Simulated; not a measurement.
# Tb3S3Br3, a composed functional: a self-consistent calculation at fixed positions

Program: an electronic-structure code (development build), plane waves with its own PAW datasets. The cell is a known structure type with other elements put in, at an estimated volume. It was generated, and needn't be a real material.

## Input

Lengths are in Å, energies in eV and positions fractional. Keys for the starting density, mixing and convergence are left out.

```yaml
crystal:
  lattice:
    - [5.092333, 8.820174, 0.0]
    - [-5.092333, 8.820174, 0.0]
    - [0.0, 0.0, 3.964023]
  atoms:
    - { symbol: Tb, position: [0.814, 0.365, 0.5] }
    - { symbol: Tb, position: [0.365, 0.821, 0.5] }
    - { symbol: Tb, position: [0.821, 0.814, 0.5] }
    - { symbol: S, position: [0.184, 0.184, 0.5] }
    - { symbol: S, position: [0.184, 0.632, 0.5] }
    - { symbol: S, position: [0.632, 0.184, 0.5] }
    - { symbol: Br, position: [0.517, 0.981, 0.0] }
    - { symbol: Br, position: [0.981, 0.502, 0.0] }
    - { symbol: Br, position: [0.502, 0.517, 0.0] }
kpoints:
  mp_grid: { grid: [2, 2, 5], shift: [0.0, 0.0, 0.5] }
magnetization:
  spin_polarized: false
scf:
  occupations: { method: methfessel_paxton, width: 0.0124 }
hamiltonian:
  pseudopotentials: { kind: paw }
  xc: { exchange: r2scan, correlation: pbe }
basis:
  ecutwfc: 500
```

## Result

- Free energy: -40950.7774 eV per cell, -4550.0864 eV per atom (its zero depends on the PAW datasets)
- Energy extrapolated to zero smearing: -40950.7773 eV per cell
- Valence electrons: 96
- k-points at the start of the run: 12 (the crystal's symmetry wasn't imposed)
- Spin: not polarised

Electrons near each atom are the smooth valence density's integral over a sphere (radii in Å: Tb 1.40, S 1.32, Br 1.40). The spheres may overlap, only waves up to 11 Å⁻¹ are summed, and the values aren't ionic charges.

| Atom | Electrons |
|---|---|
| Tb 1 | 16.53 |
| Tb 2 | 16.53 |
| Tb 3 | 16.53 |
| S 4 | 5.00 |
| S 5 | 5.00 |
| S 6 | 5.00 |
| Br 7 | 5.99 |
| Br 8 | 5.99 |
| Br 9 | 5.99 |

Long-wave Fourier components of the smooth valence density, as its integral over the cell times exp(-iG·r), in electrons:

| h k l | d, Å | Re | Im |
|---|---|---|---|
| 0 1 0 | 8.820 | -2.82 | 13.9 |
| 1 0 0 | 8.820 | -2.82 | 13.9 |
| 1 1 0 | 8.820 | -2.82 | -13.9 |
| 1 -1 0 | 5.092 | -23.1 | -0.34 |
| 1 2 0 | 5.092 | -23.1 | -0.34 |
| 2 1 0 | 5.092 | -23.1 | 0.34 |
| 0 2 0 | 4.410 | -13.0 | 25.2 |
| 2 0 0 | 4.410 | -13.0 | 25.2 |
| 2 2 0 | 4.410 | -13.0 | -25.2 |
| 0 0 1 | 3.964 | -40.2 | -0.02 |
| 0 1 1 | 3.616 | -6.57 | -9.14 |
| 0 1 -1 | 3.616 | -6.58 | -9.15 |
| 1 0 1 | 3.616 | -6.57 | -9.14 |
| 1 0 -1 | 3.616 | -6.58 | -9.15 |

This state isn't known to be the ground state.
